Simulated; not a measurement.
# Cr6Ge2O2, a composed functional: a self-consistent calculation at fixed positions

Program: an electronic-structure code (development build), plane waves with its own PAW datasets. The cell is a known structure type with other elements put in, then strained and with its atoms displaced. It was generated, and needn't be a real material.

## Input

Lengths are in Å, energies in eV and positions fractional. Keys for the starting density, mixing and convergence are left out.

```yaml
crystal:
  lattice:
    - [5.263346, -0.006665, 0.01408]
    - [-0.006665, 5.436623, 0.011313]
    - [0.01051, 0.008444, 3.922503]
  atoms:
    - { symbol: Cr, position: [0.216479, 0.711477, 0.067194] }
    - { symbol: Cr, position: [0.706026, 0.794652, 0.930226] }
    - { symbol: Cr, position: [0.79908, 0.299379, 0.054258] }
    - { symbol: Cr, position: [0.300967, 0.203869, 0.922192] }
    - { symbol: Ge, position: [0.997626, 0.505992, 0.55325] }
    - { symbol: Ge, position: [0.508316, 0.004548, 0.444164] }
    - { symbol: Cr, position: [0.000639, 0.989359, 0.500152] }
    - { symbol: Cr, position: [0.502307, 0.507048, 0.513813] }
    - { symbol: O, position: [0.013794, 0.00837, 0.003206] }
    - { symbol: O, position: [0.49848, 0.504699, 0.98429] }
kpoints:
  mp_grid: { grid: [4, 4, 5], shift: [0.5, 0.5, 0.0] }
magnetization:
  spin_polarized: false
scf:
  occupations: { method: gaussian, width: 0.2844 }
  lower_state_search: "off"
hamiltonian:
  pseudopotentials: { kind: paw }
  xc: { exchange: r2scan, correlation: pbe }
basis:
  ecutwfc: 500
```

## Result

- Free energy: -30032.5758 eV per cell, -3003.2576 eV per atom (its zero depends on the PAW datasets)
- Energy extrapolated to zero smearing: -30032.3703 eV per cell
- Valence electrons: 124
- k-points at the start of the run: 40
- Spin: not polarised

Electrons near each atom are the smooth valence density's integral over a sphere (radii in Å: Cr 1.40, Ge 1.40, O 0.95). The spheres may overlap, only waves up to 11 Å⁻¹ are summed, and the values aren't ionic charges.

| Atom | Electrons |
|---|---|
| Cr 1 | 14.16 |
| Cr 2 | 14.08 |
| Cr 3 | 14.02 |
| Cr 4 | 14.18 |
| Ge 5 | 13.44 |
| Ge 6 | 13.46 |
| Cr 7 | 13.99 |
| Cr 8 | 14.10 |
| O 9 | 5.97 |
| O 10 | 6.00 |

Long-wave Fourier components of the smooth valence density, as its integral over the cell times exp(-iG·r), in electrons:

| h k l | d, Å | Re | Im |
|---|---|---|---|
| 0 1 0 | 5.437 | 0.20 | 1.61 |
| 1 0 0 | 5.263 | -0.92 | 0.29 |
| 0 0 1 | 3.922 | 6.72 | 2.84 |
| 1 -1 0 | 3.786 | 5.60 | -0.90 |
| 1 1 0 | 3.777 | 6.06 | -0.76 |
| 0 1 1 | 3.187 | 0.94 | -4.82 |
| 0 1 -1 | 3.175 | -0.91 | 2.47 |
| 1 0 1 | 3.153 | -0.90 | 0.08 |
| 1 0 -1 | 3.137 | -0.24 | -1.64 |
| 1 1 1 | 2.730 | 5.86 | -15.1 |
| 1 -1 1 | 2.725 | 5.20 | 15.1 |
| 1 -1 -1 | 2.723 | 3.79 | -13.9 |
| 0 2 0 | 2.718 | 14.0 | -0.59 |
| 1 1 -1 | 2.711 | 5.94 | 9.75 |

This state isn't known to be the ground state.
